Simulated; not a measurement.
# Co2Cl4, r2SCAN: a self-consistent calculation at fixed positions

Program: an electronic-structure code (development build), plane waves with its own PAW datasets. The cell is a slab in vacuum. It was generated, and needn't be a real material.

## Input

Lengths are in Å, energies in eV and positions fractional. Keys for the starting density, mixing and convergence are left out.

```yaml
crystal:
  lattice:
    - [6.151676, 0.0, 0.0]
    - [0.947583, -3.21414, 0.0]
    - [0.0, 0.0, 17.128074]
  atoms:
    - { symbol: Co, position: [0.890931, 0.640066, 0.147926], spin: 3.0 }
    - { symbol: Co, position: [0.84459, 0.256687, 0.317701], spin: 3.0 }
    - { symbol: Cl, position: [0.723976, 0.706458, 0.020908] }
    - { symbol: Cl, position: [0.632561, 0.246203, 0.187641] }
    - { symbol: Cl, position: [0.21019, 0.933137, 0.105626] }
    - { symbol: Cl, position: [0.105012, 0.560969, 0.274303] }
kpoints:
  mp_grid: { grid: [3, 6, 1], shift: [0.0, 0.5, 0.0] }
magnetization:
  spin_polarized: true
scf:
  occupations: { method: fermi_dirac }
hamiltonian:
  pseudopotentials: { kind: paw }
  xc: r2scan
basis:
  ecutwfc: 500
```

## Result

- Free energy: -14598.8135 eV per cell, -2433.1356 eV per atom (its zero depends on the PAW datasets)
- Energy extrapolated to zero smearing: -14598.7422 eV per cell
- Valence electrons: 62
- k-points at the start of the run: 9
- Spin: collinear
- Total spin moment of the cell: about 5.9 μB

Electrons near each atom are the smooth valence density's integral over a sphere (radii in Å: Co 1.39, Cl 1.28). The spheres may overlap, only waves up to 11 Å⁻¹ are summed, and the values aren't ionic charges. The spin moments are the program's own, from other spheres that don't overlap.

| Atom | Electrons | Spin moment, μB |
|---|---|---|
| Co 1 | 16.07 | 2.66 |
| Co 2 | 16.01 | 2.05 |
| Cl 3 | 6.05 | 0.41 |
| Cl 4 | 6.25 | 0.13 |
| Cl 5 | 6.13 | 0.20 |
| Cl 6 | 6.26 | 0.07 |

Long-wave Fourier components of the smooth valence density, as its integral over the cell times exp(-iG·r), in electrons:

| h k l | d, Å | Re | Im |
|---|---|---|---|
| 0 0 1 | 17.128 | 17.1 | -46.9 |
| 0 0 2 | 8.564 | -18.2 | -13.9 |
| 1 0 0 | 5.901 | 21.8 | 23.1 |
| 0 0 3 | 5.709 | 0.60 | -0.79 |
| 1 0 1 | 5.579 | 18.4 | -15.0 |
| 1 0 -1 | 5.579 | -15.3 | 22.8 |
| 1 0 2 | 4.859 | -10.9 | -8.46 |
| 1 0 -2 | 4.859 | -10.6 | -4.71 |
| 0 0 4 | 4.282 | -9.64 | -9.25 |
| 1 0 3 | 4.103 | -0.66 | 4.46 |
| 1 0 -3 | 4.103 | 2.59 | 4.58 |
| 1 0 4 | 3.466 | -6.33 | -10.0 |
| 1 0 -4 | 3.466 | -10.4 | 3.47 |
| 0 0 5 | 3.426 | -12.1 | 16.9 |

This state isn't known to be the ground state.
